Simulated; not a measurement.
# Cu4S8Y4, PBE: a self-consistent calculation at fixed positions

Program: an electronic-structure code (development build), plane waves with its own PAW datasets. The cell is strained, with displaced atoms. It was generated, and needn't be a real material.

## Input

Lengths are in Å, energies in eV and positions fractional. Keys for the starting density, mixing and convergence are left out.

```yaml
crystal:
  lattice:
    - [13.479711, 0.103872, 0.170511]
    - [0.030739, 3.977534, -0.025757]
    - [0.079733, -0.0407, 6.275445]
  atoms:
    - { symbol: Cu, position: [0.445515, 0.250354, 0.332201] }
    - { symbol: Cu, position: [0.051624, 0.755984, 0.85046] }
    - { symbol: Cu, position: [0.94554, 0.263185, 0.079057] }
    - { symbol: Cu, position: [0.5615, 0.735475, 0.588583] }
    - { symbol: S, position: [0.4418, 0.262238, 0.76712] }
    - { symbol: S, position: [0.041063, 0.723328, 0.235171] }
    - { symbol: S, position: [0.975906, 0.276361, 0.710239] }
    - { symbol: S, position: [0.540427, 0.756938, 0.221736] }
    - { symbol: "Y", position: [0.129096, 0.25061, 0.484568] }
    - { symbol: "Y", position: [0.367929, 0.749094, 0.011535] }
    - { symbol: "Y", position: [0.634557, 0.257756, 0.042066] }
    - { symbol: "Y", position: [0.872365, 0.808898, 0.466617] }
    - { symbol: S, position: [0.308259, 0.277552, 0.223266] }
    - { symbol: S, position: [0.206265, 0.708946, 0.720564] }
    - { symbol: S, position: [0.810006, 0.291871, 0.260571] }
    - { symbol: S, position: [0.712483, 0.696897, 0.769897] }
kpoints:
  mp_grid: { grid: [2, 5, 3], shift: [0.5, 0.0, 0.5] }
magnetization:
  spin_polarized: false
scf:
  occupations: { method: fermi_dirac }
  lower_state_search: "off"
hamiltonian:
  pseudopotentials: { kind: paw }
  xc: pbe
basis:
  ecutwfc: 420
```

## Result

- Free energy: -49131.6473 eV per cell, -3070.7280 eV per atom (its zero depends on the PAW datasets)
- Energy extrapolated to zero smearing: -49131.6472 eV per cell
- Valence electrons: 168
- k-points at the start of the run: 15
- Spin: not polarised

Electrons near each atom are the smooth valence density's integral over a sphere (radii in Å: Cu 1.40, S 1.32, Y 1.40). The spheres may overlap, only waves up to 11 Å⁻¹ are summed, and the values aren't ionic charges.

| Atom | Electrons |
|---|---|
| Cu 1 | 18.87 |
| Cu 2 | 18.69 |
| Cu 3 | 18.67 |
| Cu 4 | 18.32 |
| S 5 | 5.32 |
| S 6 | 5.45 |
| S 7 | 5.57 |
| S 8 | 5.59 |
| Y 9 | 8.96 |
| Y 10 | 9.05 |
| Y 11 | 8.87 |
| Y 12 | 8.94 |
| S 13 | 5.80 |
| S 14 | 5.45 |
| S 15 | 5.64 |
| S 16 | 5.35 |

Long-wave Fourier components of the smooth valence density, as its integral over the cell times exp(-iG·r), in electrons:

| h k l | d, Å | Re | Im |
|---|---|---|---|
| 1 0 0 | 13.475 | 1.46 | -0.11 |
| 2 0 0 | 6.738 | 53.0 | 1.30 |
| 0 0 1 | 6.274 | 3.01 | -5.76 |
| 1 0 1 | 5.744 | 21.9 | 10.8 |
| 1 0 -1 | 5.633 | 18.9 | -12.1 |
| 2 0 1 | 4.651 | 32.0 | 7.00 |
| 2 0 -1 | 4.534 | -27.8 | 9.79 |
| 3 0 0 | 4.492 | 5.04 | -0.89 |
| 0 1 0 | 3.977 | -5.56 | -0.64 |
| 1 1 0 | 3.831 | 0.27 | 0.04 |
| 1 -1 0 | 3.798 | 2.57 | -0.03 |
| 3 0 1 | 3.697 | 42.5 | 5.08 |
| 3 0 -1 | 3.609 | 40.3 | -10.7 |
| 2 1 0 | 3.449 | 29.8 | 1.30 |

This state isn't known to be the ground state.
